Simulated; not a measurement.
# CrI2, a composed functional: a self-consistent calculation at fixed positions

Program: an electronic-structure code (development build), plane waves with its own PAW datasets. The cell is a known structure type with other elements put in, at an estimated volume. It was generated, and needn't be a real material.

## Input

Lengths are in Å, energies in eV and positions fractional. Keys for the starting density, mixing and convergence are left out.

```yaml
crystal:
  lattice:
    - [4.16185405, 0.0, 0.0]
    - [-2.08092703, 3.6042721, 0.0]
    - [0.0, 0.0, 6.87547113]
  atoms:
    - { symbol: Cr, position: [0.0, 0.0, 0.0] }
    - { symbol: I, position: [0.3333, 0.6667, 0.75763] }
    - { symbol: I, position: [0.6667, 0.3333, 0.24237] }
kpoints:
  mp_grid: { grid: [5, 5, 3], shift: [0.0, 0.0, 0.0] }
magnetization:
  spin_polarized: false
scf:
  occupations: { method: methfessel_paxton, width: 0.271 }
  lower_state_search: "off"
hamiltonian:
  pseudopotentials: { kind: paw }
  xc: { exchange: b88, correlation: vwn5 }
basis:
  ecutwfc: 420
```

## Result

- Free energy: -18601.4404 eV per cell, -6200.4801 eV per atom (its zero depends on the PAW datasets)
- Energy extrapolated to zero smearing: -18601.4138 eV per cell
- Valence electrons: 48
- k-points at the start of the run: 24
- Spin: not polarised

Electrons near each atom are the smooth valence density's integral over a sphere (radii in Å: Cr 1.40, I 1.40). The spheres may overlap, only waves up to 11 Å⁻¹ are summed, and the values aren't ionic charges.

| Atom | Electrons |
|---|---|
| Cr 1 | 12.85 |
| I 2 | 15.11 |
| I 3 | 15.11 |

Long-wave Fourier components of the smooth valence density, as its integral over the cell times exp(-iG·r), in electrons:

| h k l | d, Å | Re | Im |
|---|---|---|---|
| 0 0 1 | 6.875 | 14.2 | 0.00 |
| 1 0 0 | 3.604 | -1.24 | 0.00 |
| 0 1 0 | 3.604 | -1.24 | 0.00 |
| 1 -1 0 | 3.604 | -1.25 | 0.00 |
| 0 0 2 | 3.438 | -12.3 | 0.00 |
| 1 0 1 | 3.192 | 27.7 | 0.00 |
| 1 0 -1 | 3.192 | -9.25 | 0.00 |
| 0 1 1 | 3.192 | -9.25 | 0.00 |
| 0 1 -1 | 3.192 | 27.7 | 0.00 |
| 1 -1 1 | 3.192 | -9.24 | 0.00 |
| 1 -1 -1 | 3.192 | 27.7 | 0.00 |
| 1 0 2 | 2.488 | 18.0 | 0.00 |
| 1 0 -2 | 2.488 | 15.1 | 0.00 |
| 0 1 2 | 2.488 | 15.1 | 0.00 |

This state isn't known to be the ground state.
